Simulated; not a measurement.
# Se12Mo6, PBE: a self-consistent calculation at fixed positions

Program: an electronic-structure code (development build), plane waves with its own PAW datasets. The cell is a slab in vacuum. It was generated, and needn't be a real material.

## Input

Lengths are in Å, energies in eV and positions fractional. Keys for the starting density, mixing and convergence are left out.

```yaml
crystal:
  lattice:
    - [3.267429, 0.0, 0.0]
    - [1.525787, 2.94187, 0.0]
    - [0.0, 0.0, 52.428614]
  atoms:
    - { symbol: Se, position: [0.43353, 0.210363, 0.207762] }
    - { symbol: Se, position: [0.604092, 0.065561, 0.463704] }
    - { symbol: Se, position: [0.750274, 0.900092, 0.721567] }
    - { symbol: Se, position: [0.738208, 0.591122, 0.081275] }
    - { symbol: Se, position: [0.873233, 0.470458, 0.336314] }
    - { symbol: Se, position: [0.035408, 0.358321, 0.59309] }
    - { symbol: Se, position: [0.376895, 0.313107, 0.016769] }
    - { symbol: Se, position: [0.53402, 0.130792, 0.276348] }
    - { symbol: Se, position: [0.621779, 0.065901, 0.528524] }
    - { symbol: Se, position: [0.754969, 0.59981, 0.144667] }
    - { symbol: Se, position: [0.920992, 0.450315, 0.40044] }
    - { symbol: Se, position: [0.061849, 0.246159, 0.659105] }
    - { symbol: Mo, position: [0.408861, 0.299064, 0.113289] }
    - { symbol: Mo, position: [0.569718, 0.089574, 0.369304] }
    - { symbol: Mo, position: [0.713089, 0.965669, 0.624407] }
    - { symbol: Mo, position: [0.806657, 0.547067, 0.242217] }
    - { symbol: Mo, position: [0.95089, 0.389122, 0.49776] }
    - { symbol: Mo, position: [0.16847, 0.153672, 0.756779] }
kpoints:
  mp_grid: { grid: [6, 6, 1], shift: [0.0, 0.5, 0.0] }
magnetization:
  spin_polarized: false
scf:
  occupations: { method: fermi_dirac }
  lower_state_search: "off"
hamiltonian:
  pseudopotentials: { kind: paw }
  xc: pbe
basis:
  ecutwfc: 420
```

## Result

- Free energy: -95370.8787 eV per cell, -5298.3822 eV per atom (its zero depends on the PAW datasets)
- Energy extrapolated to zero smearing: -95370.7995 eV per cell
- Valence electrons: 276
- k-points at the start of the run: 18
- Spin: not polarised

Electrons near each atom are the smooth valence density's integral over a sphere (radii in Å: Se 1.40, Mo 1.40). The spheres may overlap, only waves up to 11 Å⁻¹ are summed, and the values aren't ionic charges.

| Atom | Electrons |
|---|---|
| Se 1 | 15.00 |
| Se 2 | 15.02 |
| Se 3 | 14.96 |
| Se 4 | 15.11 |
| Se 5 | 15.08 |
| Se 6 | 15.16 |
| Se 7 | 14.46 |
| Se 8 | 15.04 |
| Se 9 | 15.19 |
| Se 10 | 15.18 |
| Se 11 | 15.17 |
| Se 12 | 15.00 |
| Mo 13 | 12.81 |
| Mo 14 | 12.75 |
| Mo 15 | 12.68 |
| Mo 16 | 12.55 |
| Mo 17 | 12.73 |
| Mo 18 | 12.26 |

Long-wave Fourier components of the smooth valence density, as its integral over the cell times exp(-iG·r), in electrons:

| h k l | d, Å | Re | Im |
|---|---|---|---|
| 0 0 1 | 52.429 | -57.6 | -48.8 |
| 0 0 2 | 26.214 | -9.94 | -52.8 |
| 0 0 3 | 17.476 | 14.2 | -26.7 |
| 0 0 4 | 13.107 | 4.30 | -4.44 |
| 0 0 5 | 10.486 | -9.08 | 1.02 |
| 0 0 6 | 8.738 | -9.59 | -1.31 |
| 0 0 7 | 7.490 | -21.6 | -0.75 |
| 0 0 8 | 6.554 | 70.4 | 13.4 |
| 0 0 9 | 5.825 | -5.69 | -5.56 |
| 0 0 10 | 5.243 | 3.93 | -18.6 |
| 0 0 11 | 4.766 | 11.1 | -18.8 |
| 0 0 12 | 4.369 | 10.5 | -7.21 |
| 0 0 13 | 4.033 | 3.08 | 5.43 |
| 0 0 14 | 3.745 | 2.43 | -20.1 |

This state isn't known to be the ground state.
